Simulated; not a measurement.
# Cu2Ba2Te6Y2, PBE: a self-consistent calculation at fixed positions

Program: an electronic-structure code (development build), plane waves with its own PAW datasets. The cell is strained, with displaced atoms. It was generated, and needn't be a real material.

## Input

Lengths are in Å, energies in eV and positions fractional. Keys for the starting density, mixing and convergence are left out.

```yaml
crystal:
  lattice:
    - [4.451882, -0.030999, -0.006051]
    - [2.277733, -7.340342, -0.019927]
    - [0.01552, -0.025944, -11.201086]
  atoms:
    - { symbol: Cu, position: [0.481248, 0.04445, 0.743622] }
    - { symbol: Cu, position: [0.563859, 0.926045, 0.261958] }
    - { symbol: Ba, position: [0.759646, 0.496172, 0.743707] }
    - { symbol: Ba, position: [0.225507, 0.476483, 0.252285] }
    - { symbol: Te, position: [0.387186, 0.247866, 0.944583] }
    - { symbol: Te, position: [0.623355, 0.72319, 0.435393] }
    - { symbol: Te, position: [0.60319, 0.726394, 0.067576] }
    - { symbol: Te, position: [0.356995, 0.258573, 0.564123] }
    - { symbol: "Y", position: [0.997187, 0.036516, 0.000305] }
    - { symbol: "Y", position: [0.951946, 0.008565, 0.498551] }
    - { symbol: Te, position: [0.033552, 0.854672, 0.746396] }
    - { symbol: Te, position: [0.907957, 0.142515, 0.279588] }
kpoints:
  mp_grid: { grid: [4, 3, 2], shift: [0.5, 0.0, 0.0] }
magnetization:
  spin_polarized: false
scf:
  occupations: { method: fermi_dirac }
  lower_state_search: "off"
hamiltonian:
  pseudopotentials: { kind: paw }
  xc: pbe
basis:
  ecutwfc: 420
```

## Result

- Free energy: -74740.0455 eV per cell, -6228.3371 eV per atom (its zero depends on the PAW datasets)
- Energy extrapolated to zero smearing: -74740.0445 eV per cell
- Valence electrons: 176
- k-points at the start of the run: 12
- Spin: not polarised

Electrons near each atom are the smooth valence density's integral over a sphere (radii in Å: Cu 1.40, Ba 1.40, Te 1.40, Y 1.40). The spheres may overlap, only waves up to 11 Å⁻¹ are summed, and the values aren't ionic charges.

| Atom | Electrons |
|---|---|
| Cu 1 | 18.57 |
| Cu 2 | 18.55 |
| Ba 3 | 7.33 |
| Ba 4 | 7.37 |
| Te 5 | 14.33 |
| Te 6 | 14.26 |
| Te 7 | 14.19 |
| Te 8 | 14.31 |
| Y 9 | 8.88 |
| Y 10 | 8.99 |
| Te 11 | 14.29 |
| Te 12 | 14.36 |

Long-wave Fourier components of the smooth valence density, as its integral over the cell times exp(-iG·r), in electrons:

| h k l | d, Å | Re | Im |
|---|---|---|---|
| 0 0 1 | 11.201 | -5.64 | -0.99 |
| 0 1 0 | 7.324 | 48.8 | -0.95 |
| 0 1 1 | 6.143 | 9.11 | 2.14 |
| 0 1 -1 | 6.117 | -13.9 | -3.03 |
| 0 0 2 | 5.601 | -19.6 | 3.85 |
| 0 1 2 | 4.459 | -20.4 | -1.91 |
| 0 1 -2 | 4.439 | -24.1 | -10.5 |
| 1 1 0 | 4.276 | -29.6 | 2.25 |
| 1 0 0 | 4.243 | -29.3 | 9.32 |
| 1 1 1 | 4.000 | -17.3 | -3.68 |
| 1 1 -1 | 3.990 | 20.1 | -0.24 |
| 1 0 1 | 3.969 | 16.5 | -2.14 |
| 1 0 -1 | 3.966 | -21.5 | -4.72 |
| 0 0 3 | 3.734 | 14.0 | -3.14 |

This state isn't known to be the ground state.
